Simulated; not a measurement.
# Pt7Sn2Cs4, r2SCAN: a self-consistent calculation at fixed positions

Program: an electronic-structure code (development build), plane waves with its own PAW datasets. The cell is a known structure type with other elements put in, at an estimated volume. It was generated, and needn't be a real material.

## Input

Lengths are in Å, energies in eV and positions fractional. Keys for the starting density, mixing and convergence are left out.

```yaml
crystal:
  lattice:
    - [6.725957, 0.0, 0.0]
    - [-3.362978, 5.824852, 0.0]
    - [-3.362978, 1.941614, 9.576263]
  atoms:
    - { symbol: Pt, position: [0.78747, 0.21253, 0.77031] }
    - { symbol: Pt, position: [0.78747, 0.80463, 0.77031] }
    - { symbol: Pt, position: [0.19537, 0.21253, 0.77031] }
    - { symbol: Pt, position: [0.21253, 0.78747, 0.22969] }
    - { symbol: Pt, position: [0.80463, 0.78747, 0.22969] }
    - { symbol: Pt, position: [0.21253, 0.19537, 0.22969] }
    - { symbol: Pt, position: [0.0, 0.0, 0.0] }
    - { symbol: Sn, position: [0.45008, 0.54992, 0.35024] }
    - { symbol: Sn, position: [0.54992, 0.45008, 0.64976] }
    - { symbol: Cs, position: [0.18684, 0.81316, 0.56052] }
    - { symbol: Cs, position: [0.81316, 0.18684, 0.43948] }
    - { symbol: Cs, position: [0.31482, 0.68518, 0.94446] }
    - { symbol: Cs, position: [0.68518, 0.31482, 0.05554] }
kpoints:
  mp_grid: { grid: [3, 3, 2], shift: [0.0, 0.0, 0.5] }
magnetization:
  spin_polarized: false
scf:
  occupations: { method: fermi_dirac }
  lower_state_search: "off"
hamiltonian:
  pseudopotentials: { kind: paw }
  xc: r2scan
basis:
  ecutwfc: 500
```

## Result

- Free energy: -122580.4510 eV per cell, -9429.2655 eV per atom (its zero depends on the PAW datasets)
- Energy extrapolated to zero smearing: -122580.2923 eV per cell
- Valence electrons: 190
- k-points at the start of the run: 6
- Spin: not polarised

Electrons near each atom are the smooth valence density's integral over a sphere (radii in Å: Pt 1.40, Sn 1.40, Cs 1.40). The spheres may overlap, only waves up to 11 Å⁻¹ are summed, and the values aren't ionic charges.

| Atom | Electrons |
|---|---|
| Pt 1 | 16.94 |
| Pt 2 | 16.94 |
| Pt 3 | 16.94 |
| Pt 4 | 16.94 |
| Pt 5 | 16.94 |
| Pt 6 | 16.94 |
| Pt 7 | 16.96 |
| Sn 8 | 12.45 |
| Sn 9 | 12.45 |
| Cs 10 | 6.70 |
| Cs 11 | 6.70 |
| Cs 12 | 6.70 |
| Cs 13 | 6.70 |

Long-wave Fourier components of the smooth valence density, as its integral over the cell times exp(-iG·r), in electrons:

| h k l | d, Å | Re | Im |
|---|---|---|---|
| 0 0 1 | 9.576 | 14.9 | 0.00 |
| 0 1 0 | 5.709 | 18.1 | 0.00 |
| 1 -1 -1 | 5.709 | 18.1 | 0.00 |
| 1 0 0 | 5.709 | 18.1 | 0.00 |
| 0 1 1 | 5.398 | 50.4 | 0.00 |
| 1 0 -1 | 5.398 | 50.4 | 0.00 |
| 1 -1 0 | 5.398 | 50.4 | 0.00 |
| 0 0 2 | 4.788 | -60.6 | 0.00 |
| 0 1 -1 | 4.524 | -5.47 | 0.00 |
| 1 -1 -2 | 4.524 | -5.46 | 0.00 |
| 1 0 1 | 4.524 | -5.47 | 0.00 |
| 0 1 2 | 4.090 | -0.53 | 0.00 |
| 1 0 -2 | 4.090 | -0.53 | 0.00 |
| 1 -1 1 | 4.090 | -0.52 | 0.00 |

This state isn't known to be the ground state.
